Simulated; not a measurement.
# O6Sr2GdRe, PBE: a self-consistent calculation at fixed positions

Program: an electronic-structure code (development build), plane waves with its own PAW datasets. The cell matches entry 1534228 of the Crystallography Open Database, at 1.047 times its volume per atom.

## Input

Lengths are in Å, energies in eV and positions fractional. Keys for the starting density, mixing and convergence are left out.

```yaml
crystal:
  lattice:
    - [0.0, 4.182844, 4.182844]
    - [4.182844, 0.0, 4.182844]
    - [4.182844, 4.182844, 0.0]
  atoms:
    - { symbol: O, position: [0.75, 0.25, 0.25] }
    - { symbol: O, position: [0.25, 0.75, 0.25] }
    - { symbol: O, position: [0.25, 0.75, 0.75] }
    - { symbol: O, position: [0.75, 0.25, 0.75] }
    - { symbol: O, position: [0.25, 0.25, 0.75] }
    - { symbol: O, position: [0.75, 0.75, 0.25] }
    - { symbol: Sr, position: [0.25, 0.25, 0.25] }
    - { symbol: Sr, position: [0.75, 0.75, 0.75] }
    - { symbol: Gd, position: [0.5, 0.5, 0.5] }
    - { symbol: Re, position: [0.0, 0.0, 0.0] }
kpoints:
  mp_grid: { grid: [4, 4, 4], shift: [0.0, 0.0, 0.0] }
magnetization:
  spin_polarized: false
scf:
  occupations: { method: fermi_dirac }
  lower_state_search: "off"
hamiltonian:
  pseudopotentials: { kind: paw }
  xc: pbe
basis:
  ecutwfc: 420
```

## Result

- Free energy: -30695.2467 eV per cell, -3069.5247 eV per atom (its zero depends on the PAW datasets)
- Energy extrapolated to zero smearing: -30694.8852 eV per cell
- Valence electrons: 89
- k-points at the start of the run: 8
- Spin: not polarised

Electrons near each atom are the smooth valence density's integral over a sphere (radii in Å: O 0.95, Sr 1.40, Gd 1.40, Re 1.40). The spheres may overlap, only waves up to 11 Å⁻¹ are summed, and the values aren't ionic charges.

| Atom | Electrons |
|---|---|
| O 1 | 5.67 |
| O 2 | 5.67 |
| O 3 | 5.67 |
| O 4 | 5.67 |
| O 5 | 5.67 |
| O 6 | 5.67 |
| Sr 7 | 7.95 |
| Sr 8 | 7.95 |
| Gd 9 | 16.65 |
| Re 10 | 13.64 |

Long-wave Fourier components of the smooth valence density, as its integral over the cell times exp(-iG·r), in electrons:

| h k l | d, Å | Re | Im |
|---|---|---|---|
| 0 0 1 | 4.830 | -2.75 | 0.00 |
| 0 1 0 | 4.830 | -2.75 | 0.00 |
| 1 0 0 | 4.830 | -2.75 | 0.00 |
| 1 1 1 | 4.830 | -2.75 | 0.00 |
| 0 1 1 | 4.183 | 21.7 | 0.00 |
| 1 0 1 | 4.183 | 21.7 | 0.00 |
| 1 1 0 | 4.183 | 21.7 | 0.00 |
| 0 1 -1 | 2.958 | 18.5 | 0.00 |
| 1 0 -1 | 2.958 | 18.5 | 0.00 |
| 1 1 2 | 2.958 | 18.5 | 0.00 |
| 1 2 1 | 2.958 | 18.5 | 0.00 |
| 1 -1 0 | 2.958 | 18.5 | 0.00 |
| 2 1 1 | 2.958 | 18.5 | 0.00 |
| 0 1 2 | 2.522 | -2.30 | 0.00 |

This state isn't known to be the ground state.
